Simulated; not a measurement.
# Li4Be2Si2Br8, a composed functional: a self-consistent calculation at fixed positions

Program: an electronic-structure code (development build), plane waves with its own PAW datasets. The cell is a known structure type with other elements put in, then strained and with its atoms displaced. It was generated, and needn't be a real material.

## Input

Lengths are in Å, energies in eV and positions fractional. Keys for the starting density, mixing and convergence are left out.

```yaml
crystal:
  lattice:
    - [6.107746, -0.013033, 0.289898]
    - [-0.013785, 6.487079, -0.135779]
    - [0.333628, -0.168045, 8.017021]
  atoms:
    - { symbol: Li, position: [0.00339, 0.160374, 0.550967] }
    - { symbol: Li, position: [0.505488, 0.817522, 0.049782] }
    - { symbol: Li, position: [0.493214, 0.315528, 0.740374] }
    - { symbol: Li, position: [0.010678, 0.677121, 0.236732] }
    - { symbol: Be, position: [0.518809, 0.322017, 0.245862] }
    - { symbol: Be, position: [0.016493, 0.668257, 0.745885] }
    - { symbol: Si, position: [0.009506, 0.156942, 0.993546] }
    - { symbol: Si, position: [0.494568, 0.839533, 0.49785] }
    - { symbol: Br, position: [0.3459, 0.167322, 0.049596] }
    - { symbol: Br, position: [0.861272, 0.846725, 0.545411] }
    - { symbol: Br, position: [0.426993, 0.141342, 0.457357] }
    - { symbol: Br, position: [0.929406, 0.835694, 0.950404] }
    - { symbol: Br, position: [0.4093, 0.652761, 0.237879] }
    - { symbol: Br, position: [0.917648, 0.354863, 0.728217] }
    - { symbol: Br, position: [0.864185, 0.362154, 0.210406] }
    - { symbol: Br, position: [0.336568, 0.644788, 0.700912] }
kpoints:
  mp_grid: { grid: [3, 3, 3], shift: [0.5, 0.0, 0.5] }
magnetization:
  spin_polarized: false
scf:
  occupations: { method: fermi_dirac }
  lower_state_search: "off"
hamiltonian:
  pseudopotentials: { kind: paw }
  xc: { exchange: { pbe: 0.16, b88: 0.84 }, correlation: lyp }
basis:
  ecutwfc: 420
```

## Result

- Free energy: -24621.2212 eV per cell, -1538.8263 eV per atom (its zero depends on the PAW datasets)
- Energy extrapolated to zero smearing: -24621.1026 eV per cell
- Valence electrons: 80
- k-points at the start of the run: 14
- Spin: not polarised

Electrons near each atom are the smooth valence density's integral over a sphere (radii in Å: Li 1.40, Be 1.31, Si 1.40, Br 1.40). The spheres may overlap, only waves up to 11 Å⁻¹ are summed, and the values aren't ionic charges.

| Atom | Electrons |
|---|---|
| Li 1 | 3.67 |
| Li 2 | 3.36 |
| Li 3 | 2.72 |
| Li 4 | 2.92 |
| Be 5 | 2.34 |
| Be 6 | 2.85 |
| Si 7 | 4.04 |
| Si 8 | 4.10 |
| Br 9 | 6.41 |
| Br 10 | 6.33 |
| Br 11 | 6.50 |
| Br 12 | 6.49 |
| Br 13 | 6.38 |
| Br 14 | 6.38 |
| Br 15 | 6.38 |
| Br 16 | 6.44 |

Long-wave Fourier components of the smooth valence density, as its integral over the cell times exp(-iG·r), in electrons:

| h k l | d, Å | Re | Im |
|---|---|---|---|
| 0 0 1 | 7.987 | -0.81 | 0.11 |
| 0 1 0 | 6.483 | 0.79 | 0.64 |
| 1 0 0 | 6.090 | 1.51 | -1.71 |
| 0 1 -1 | 5.139 | -0.07 | -2.05 |
| 1 0 1 | 5.065 | 3.92 | 5.14 |
| 0 1 1 | 4.934 | -1.65 | -1.44 |
| 1 0 -1 | 4.648 | 4.65 | -8.00 |
| 1 -1 0 | 4.442 | -0.94 | 0.94 |
| 1 1 0 | 4.435 | -0.33 | -0.86 |
| 1 -1 1 | 4.046 | -0.35 | -0.07 |
| 0 0 2 | 3.994 | -0.21 | -9.46 |
| 1 1 1 | 3.939 | -3.42 | 0.47 |
| 1 1 -1 | 3.819 | 3.95 | -4.17 |
| 1 -1 -1 | 3.737 | 4.26 | -4.50 |

This state isn't known to be the ground state.
